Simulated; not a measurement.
# Ti5Sr2O9, PBE: a self-consistent calculation at fixed positions

Program: an electronic-structure code (development build), plane waves with its own PAW datasets. The cell is a known structure type with other elements put in, then strained and with its atoms displaced. It was generated, and needn't be a real material.

## Input

Lengths are in Å, energies in eV and positions fractional. Keys for the starting density, mixing and convergence are left out.

```yaml
crystal:
  lattice:
    - [4.086053, -0.008651, 0.076935]
    - [-0.008651, 4.136185, 0.021104]
    - [0.223717, 0.061368, 11.925784]
  atoms:
    - { symbol: Ti, position: [0.002565, 0.496901, 0.501232] }
    - { symbol: Ti, position: [0.505435, 0.999848, 0.499967] }
    - { symbol: Ti, position: [0.509968, 0.497653, 0.329497] }
    - { symbol: Ti, position: [0.498366, 0.505288, 0.671955] }
    - { symbol: Ti, position: [0.492141, 0.496903, 0.000522] }
    - { symbol: Sr, position: [0.001026, 0.996599, 0.168684] }
    - { symbol: Sr, position: [0.010474, 0.002847, 0.832529] }
    - { symbol: O, position: [0.509082, 0.996779, 0.001328] }
    - { symbol: O, position: [0.004364, 0.500951, 0.997133] }
    - { symbol: O, position: [0.498468, 0.49769, 0.163314] }
    - { symbol: O, position: [0.498228, 0.502238, 0.835852] }
    - { symbol: O, position: [0.497246, 0.994085, 0.329421] }
    - { symbol: O, position: [0.987059, 0.500546, 0.33045] }
    - { symbol: O, position: [0.501111, 0.001981, 0.673342] }
    - { symbol: O, position: [0.984046, 0.507292, 0.675119] }
    - { symbol: O, position: [0.996578, 0.010042, 0.502819] }
kpoints:
  mp_grid: { grid: [5, 4, 2], shift: [0.5, 0.5, 0.5] }
magnetization:
  spin_polarized: false
scf:
  occupations: { method: fermi_dirac }
  lower_state_search: "off"
hamiltonian:
  pseudopotentials: { kind: paw }
  xc: pbe
basis:
  ecutwfc: 420
```

## Result

- Free energy: -24716.9321 eV per cell, -1544.8083 eV per atom (its zero depends on the PAW datasets)
- Energy extrapolated to zero smearing: -24716.8294 eV per cell
- Valence electrons: 134
- k-points at the start of the run: 20
- Spin: not polarised

Electrons near each atom are the smooth valence density's integral over a sphere (radii in Å: Ti 1.40, Sr 1.40, O 0.95). The spheres may overlap, only waves up to 11 Å⁻¹ are summed, and the values aren't ionic charges.

| Atom | Electrons |
|---|---|
| Ti 1 | 11.39 |
| Ti 2 | 11.42 |
| Ti 3 | 11.47 |
| Ti 4 | 11.47 |
| Ti 5 | 11.56 |
| Sr 6 | 7.98 |
| Sr 7 | 7.99 |
| O 8 | 5.64 |
| O 9 | 5.65 |
| O 10 | 5.69 |
| O 11 | 5.69 |
| O 12 | 5.70 |
| O 13 | 5.72 |
| O 14 | 5.69 |
| O 15 | 5.70 |
| O 16 | 5.74 |

Long-wave Fourier components of the smooth valence density, as its integral over the cell times exp(-iG·r), in electrons:

| h k l | d, Å | Re | Im |
|---|---|---|---|
| 0 0 1 | 11.919 | -12.3 | 0.40 |
| 0 0 2 | 5.960 | 10.6 | 0.16 |
| 0 1 0 | 4.136 | -19.3 | 0.05 |
| 1 0 0 | 4.084 | -19.3 | 0.79 |
| 0 0 3 | 3.973 | 11.4 | -0.46 |
| 0 1 1 | 3.920 | -4.95 | 0.02 |
| 1 0 1 | 3.909 | -3.98 | -1.16 |
| 0 1 -1 | 3.895 | -4.45 | 0.40 |
| 1 0 -1 | 3.820 | -5.31 | -1.70 |
| 1 0 2 | 3.429 | 4.50 | -0.36 |
| 0 1 2 | 3.414 | 4.87 | -1.15 |
| 0 1 -2 | 3.381 | 4.20 | -0.41 |
| 1 0 -2 | 3.311 | 4.53 | -0.56 |
| 0 0 4 | 2.980 | 13.3 | 0.01 |

This state isn't known to be the ground state.
